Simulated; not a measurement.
# Sc6RhHf2, r2SCAN: a self-consistent calculation at fixed positions

Program: an electronic-structure code (development build), plane waves with its own PAW datasets. The cell is a known structure type with other elements put in, at an estimated volume. It was generated, and needn't be a real material.

## Input

Lengths are in Å, energies in eV and positions fractional. Keys for the starting density, mixing and convergence are left out.

```yaml
crystal:
  lattice:
    - [3.71254, 6.430304, 0.0]
    - [-3.71254, 6.430304, 0.0]
    - [0.0, 0.0, 3.692241]
  atoms:
    - { symbol: Sc, position: [0.242, 0.758, 0.0] }
    - { symbol: Sc, position: [0.758, 0.0, 0.0] }
    - { symbol: Sc, position: [0.0, 0.242, 0.0] }
    - { symbol: Sc, position: [0.6068, 0.3932, 0.5] }
    - { symbol: Sc, position: [0.3932, 0.0, 0.5] }
    - { symbol: Sc, position: [0.0, 0.6068, 0.5] }
    - { symbol: Rh, position: [0.0, 0.0, 0.5] }
    - { symbol: Hf, position: [0.3333, 0.3334, 0.0] }
    - { symbol: Hf, position: [0.6667, 0.6666, 0.0] }
kpoints:
  mp_grid: { grid: [3, 3, 5], shift: [0.0, 0.0, 0.5] }
magnetization:
  spin_polarized: false
scf:
  occupations: { method: fermi_dirac, width: 0.134 }
  lower_state_search: "off"
hamiltonian:
  pseudopotentials: { kind: paw }
  xc: r2scan
basis:
  ecutwfc: 500
```

## Result

- Free energy: -50724.9130 eV per cell, -5636.1014 eV per atom (its zero depends on the PAW datasets)
- Energy extrapolated to zero smearing: -50724.6294 eV per cell
- Valence electrons: 135
- k-points at the start of the run: 12
- Spin: not polarised

Electrons near each atom are the smooth valence density's integral over a sphere (radii in Å: Sc 1.40, Rh 1.40, Hf 1.40). The spheres may overlap, only waves up to 11 Å⁻¹ are summed, and the values aren't ionic charges.

| Atom | Electrons |
|---|---|
| Sc 1 | 9.82 |
| Sc 2 | 9.82 |
| Sc 3 | 9.82 |
| Sc 4 | 9.66 |
| Sc 5 | 9.67 |
| Sc 6 | 9.66 |
| Rh 7 | 16.69 |
| Hf 8 | 24.20 |
| Hf 9 | 24.20 |

Long-wave Fourier components of the smooth valence density, as its integral over the cell times exp(-iG·r), in electrons:

| h k l | d, Å | Re | Im |
|---|---|---|---|
| 0 1 0 | 6.430 | -3.19 | 0.00 |
| 1 1 0 | 6.430 | -3.16 | 0.00 |
| 1 0 0 | 6.430 | -3.16 | 0.00 |
| 1 2 0 | 3.712 | 35.3 | -2.33 |
| 1 -1 0 | 3.712 | 35.3 | -2.33 |
| 2 1 0 | 3.712 | 35.3 | 2.33 |
| 0 0 1 | 3.692 | 26.7 | 0.00 |
| 0 2 0 | 3.215 | -3.65 | 0.00 |
| 2 2 0 | 3.215 | -3.69 | 0.00 |
| 2 0 0 | 3.215 | -3.69 | 0.00 |
| 0 1 1 | 3.202 | -18.3 | 0.00 |
| 0 1 -1 | 3.202 | -18.3 | 0.00 |
| 1 0 1 | 3.202 | -18.3 | 0.00 |
| 1 0 -1 | 3.202 | -18.3 | 0.00 |

This state isn't known to be the ground state.
